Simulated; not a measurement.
# AuIO6H3, PBE: a self-consistent calculation at fixed positions

Program: an electronic-structure code (development build), plane waves with its own PAW datasets. The cell is a known structure type with other elements put in, then strained and with its atoms displaced. It was generated, and needn't be a real material.

## Input

Lengths are in Å, energies in eV and positions fractional. Keys for the starting density, mixing and convergence are left out.

```yaml
crystal:
  lattice:
    - [4.610318, -0.00168, -0.005547]
    - [2.242035, 4.568801, 0.004229]
    - [1.253928, 1.89123, 4.839083]
  atoms:
    - { symbol: Au, position: [0.000321, 0.001902, 0.02385] }
    - { symbol: I, position: [0.525764, 0.528782, 0.480439] }
    - { symbol: O, position: [0.764069, 0.459445, 0.731633] }
    - { symbol: O, position: [0.56287, 0.864824, 0.3351] }
    - { symbol: O, position: [0.497061, 0.09103, 0.707323] }
    - { symbol: H, position: [0.689593, 0.111849, 0.70541] }
    - { symbol: O, position: [0.256054, 0.581888, 0.23639] }
    - { symbol: O, position: [0.854705, 0.346501, 0.263874] }
    - { symbol: H, position: [0.926903, 0.237647, 0.453355] }
    - { symbol: O, position: [0.189738, 0.657913, 0.697112] }
    - { symbol: H, position: [0.225994, 0.554583, 0.894283] }
kpoints:
  mp_grid: { grid: [4, 4, 4], shift: [0.0, 0.0, 0.0] }
magnetization:
  spin_polarized: false
scf:
  occupations: { method: fermi_dirac }
  lower_state_search: "off"
hamiltonian:
  pseudopotentials: { kind: paw }
  xc: pbe
basis:
  ecutwfc: 420
```

## Result

- Free energy: -24096.4507 eV per cell, -2190.5864 eV per atom (its zero depends on the PAW datasets)
- Energy extrapolated to zero smearing: -24096.3957 eV per cell
- Valence electrons: 75
- k-points at the start of the run: 36
- Spin: not polarised

Electrons near each atom are the smooth valence density's integral over a sphere (radii in Å: Au 1.40, I 1.40, O 0.95, H 0.66). The spheres may overlap, only waves up to 11 Å⁻¹ are summed, and the values aren't ionic charges.

| Atom | Electrons |
|---|---|
| Au 1 | 17.92 |
| I 2 | 18.15 |
| O 3 | 5.83 |
| O 4 | 5.98 |
| O 5 | 5.82 |
| H 6 | 1.24 |
| O 7 | 5.83 |
| O 8 | 5.95 |
| H 9 | 1.09 |
| O 10 | 6.05 |
| H 11 | 1.01 |

Long-wave Fourier components of the smooth valence density, as its integral over the cell times exp(-iG·r), in electrons:

| h k l | d, Å | Re | Im |
|---|---|---|---|
| 0 0 1 | 4.838 | -4.74 | -2.67 |
| 0 1 0 | 4.254 | -5.07 | 3.64 |
| 1 0 0 | 4.133 | -1.89 | 3.41 |
| 0 1 1 | 4.000 | 25.4 | -2.89 |
| 1 1 0 | 3.787 | 24.2 | -4.27 |
| 1 1 1 | 3.751 | -0.47 | 0.95 |
| 1 0 1 | 3.237 | 24.8 | -5.51 |
| 1 0 -1 | 3.055 | 23.3 | -1.00 |
| 0 1 -1 | 2.737 | 16.4 | -2.97 |
| 1 1 -1 | 2.550 | 8.13 | 6.46 |
| 0 1 2 | 2.539 | 6.56 | -1.15 |
| 1 2 1 | 2.522 | 8.71 | -3.32 |
| 1 1 2 | 2.517 | 21.6 | -6.70 |
| 1 -1 0 | 2.516 | 2.13 | 3.52 |

This state isn't known to be the ground state.
